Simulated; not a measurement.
# F6TlCs3O, PBEsol: a self-consistent calculation at fixed positions

Program: an electronic-structure code (development build), plane waves with its own PAW datasets. The cell is a crystal's, with a point defect. It was generated, and needn't be a real material.

## Input

Lengths are in Å, energies in eV and positions fractional. Keys for the starting density, mixing and convergence are left out.

```yaml
crystal:
  lattice:
    - [-0.00831, 6.965165, 0.027428]
    - [6.954152, -0.00831, 0.00933]
    - [3.466298, 3.458957, -4.917229]
  atoms:
    - { symbol: F, position: [0.002259, 0.298018, 0.989359] }
    - { symbol: F, position: [0.280568, 0.003081, 0.003606] }
    - { symbol: F, position: [0.995432, 0.708354, 0.018446] }
    - { symbol: F, position: [0.716599, 0.0034, 0.996359] }
    - { symbol: Tl, position: [0.980939, 0.001696, 0.009814] }
    - { symbol: F, position: [0.216544, 0.206357, 0.568845] }
    - { symbol: F, position: [0.793112, 0.790796, 0.414713] }
    - { symbol: Cs, position: [0.498134, 0.495612, 0.011116] }
    - { symbol: Cs, position: [0.736663, 0.242726, 0.508949] }
    - { symbol: Cs, position: [0.243332, 0.749961, 0.486811] }
    - { symbol: O, position: [0.85902, 0.712694, 0.008414] }
kpoints:
  mp_grid: { grid: [3, 3, 4], shift: [0.0, 0.0, 0.0] }
magnetization:
  spin_polarized: false
scf:
  occupations: { method: fermi_dirac }
  lower_state_search: "off"
hamiltonian:
  pseudopotentials: { kind: paw }
  xc: pbesol
basis:
  ecutwfc: 420
```

## Result

- Free energy: -33406.9438 eV per cell, -3036.9949 eV per atom (its zero depends on the PAW datasets)
- Energy extrapolated to zero smearing: -33406.9428 eV per cell
- Valence electrons: 88
- k-points at the start of the run: 19
- Spin: not polarised

Electrons near each atom are the smooth valence density's integral over a sphere (radii in Å: F 0.96, Tl 1.40, Cs 1.40, O 0.95). The spheres may overlap, only waves up to 11 Å⁻¹ are summed, and the values aren't ionic charges.

| Atom | Electrons |
|---|---|
| F 1 | 6.73 |
| F 2 | 6.70 |
| F 3 | 8.20 |
| F 4 | 6.78 |
| Tl 5 | 12.10 |
| F 6 | 6.67 |
| F 7 | 6.72 |
| Cs 8 | 6.70 |
| Cs 9 | 6.70 |
| Cs 10 | 6.70 |
| O 11 | 7.52 |

Long-wave Fourier components of the smooth valence density, as its integral over the cell times exp(-iG·r), in electrons:

| h k l | d, Å | Re | Im |
|---|---|---|---|
| 1 0 0 | 5.712 | 20.9 | 5.53 |
| 0 1 0 | 5.692 | 16.3 | 4.75 |
| 0 1 1 | 5.678 | 17.4 | 4.86 |
| 1 0 1 | 5.670 | 20.5 | 5.04 |
| 0 0 1 | 4.936 | 23.8 | -2.31 |
| 1 -1 0 | 4.927 | 14.5 | -4.04 |
| 1 1 1 | 4.915 | 6.63 | 1.91 |
| 1 1 0 | 3.496 | -1.06 | 3.71 |
| 1 -1 -1 | 3.493 | 7.89 | -0.68 |
| 2 0 1 | 3.482 | 31.1 | 6.60 |
| 1 -1 1 | 3.481 | 5.19 | -3.28 |
| 0 2 1 | 3.477 | 28.6 | -1.08 |
| 1 1 2 | 3.470 | 0.38 | 1.82 |
| 1 0 -1 | 2.984 | 8.33 | 5.43 |

This state isn't known to be the ground state.
